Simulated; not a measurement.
# C2SH6, PBE: a self-consistent calculation at fixed positions

Program: an electronic-structure code (development build), plane waves with its own PAW datasets. The system is an isolated atom, molecule or cluster in a periodic box.

## Input

Lengths are in Å, energies in eV and positions fractional. Keys for the starting density, mixing and convergence are left out.

```yaml
crystal:
  lattice:
    - [14.30928, 0.0, 0.0]
    - [0.0, 15.508834, 0.0]
    - [0.0, 0.0, 13.701672]
  atoms:
    - { symbol: C, position: [0.461124643, 0.566195955, 0.532259553] }
    - { symbol: S, position: [0.478542512, 0.490819505, 0.422080487] }
    - { symbol: C, position: [0.553604195, 0.40914149, 0.480889546] }
    - { symbol: H, position: [0.514418385, 0.546946693, 0.578418493] }
    - { symbol: H, position: [0.403680089, 0.543496651, 0.565913986] }
    - { symbol: H, position: [0.467920595, 0.62754315, 0.504925221] }
    - { symbol: H, position: [0.593228448, 0.378273694, 0.421581507] }
    - { symbol: H, position: [0.505444786, 0.37245685, 0.512523605] }
    - { symbol: H, position: [0.596319911, 0.442927236, 0.535697081] }
kpoints:
  mp_grid: { grid: [1, 1, 1], shift: [0.0, 0.0, 0.0] }
magnetization:
  spin_polarized: false
scf:
  occupations: { method: fermi_dirac, width: 0.0188 }
  lower_state_search: "off"
hamiltonian:
  pseudopotentials: { kind: paw }
  xc: pbe
basis:
  ecutwfc: 420
```

## Result

- Free energy: -1499.5198 eV per cell, -166.6133 eV per atom (its zero depends on the PAW datasets)
- Energy extrapolated to zero smearing: -1499.5198 eV per cell
- Valence electrons: 20
- k-points at the start of the run: 1
- Spin: not polarised

Electrons near each atom are the smooth valence density's integral over a sphere (radii in Å: C 1.06, S 1.32, H 0.66). The spheres may overlap, only waves up to 11 Å⁻¹ are summed, and the values aren't ionic charges.

| Atom | Electrons |
|---|---|
| C 1 | 4.63 |
| S 2 | 5.53 |
| C 3 | 4.56 |
| H 4 | 0.95 |
| H 5 | 0.99 |
| H 6 | 0.95 |
| H 7 | 0.85 |
| H 8 | 1.01 |
| H 9 | 0.86 |

Long-wave Fourier components of the smooth valence density, as its integral over the cell times exp(-iG·r), in electrons:

| h k l | d, Å | Re | Im |
|---|---|---|---|
| 0 1 0 | 15.509 | -17.6 | -1.33 |
| 1 0 0 | 14.309 | -18.5 | -0.01 |
| 0 0 1 | 13.702 | -18.3 | -1.81 |
| 1 1 0 | 10.517 | 18.1 | 1.34 |
| 1 -1 0 | 10.517 | 14.5 | -0.88 |
| 0 1 1 | 10.268 | 14.9 | 2.95 |
| 0 1 -1 | 10.268 | 17.1 | -0.44 |
| 1 0 1 | 9.896 | 17.2 | 1.65 |
| 1 0 -1 | 9.896 | 16.7 | -1.79 |
| 1 1 1 | 8.343 | -15.7 | -2.83 |
| 1 1 -1 | 8.343 | -17.4 | 0.45 |
| 1 -1 1 | 8.343 | -14.3 | -0.68 |
| 1 -1 -1 | 8.343 | -11.9 | 2.51 |
| 0 2 0 | 7.754 | 11.6 | 1.75 |

This state isn't known to be the ground state.
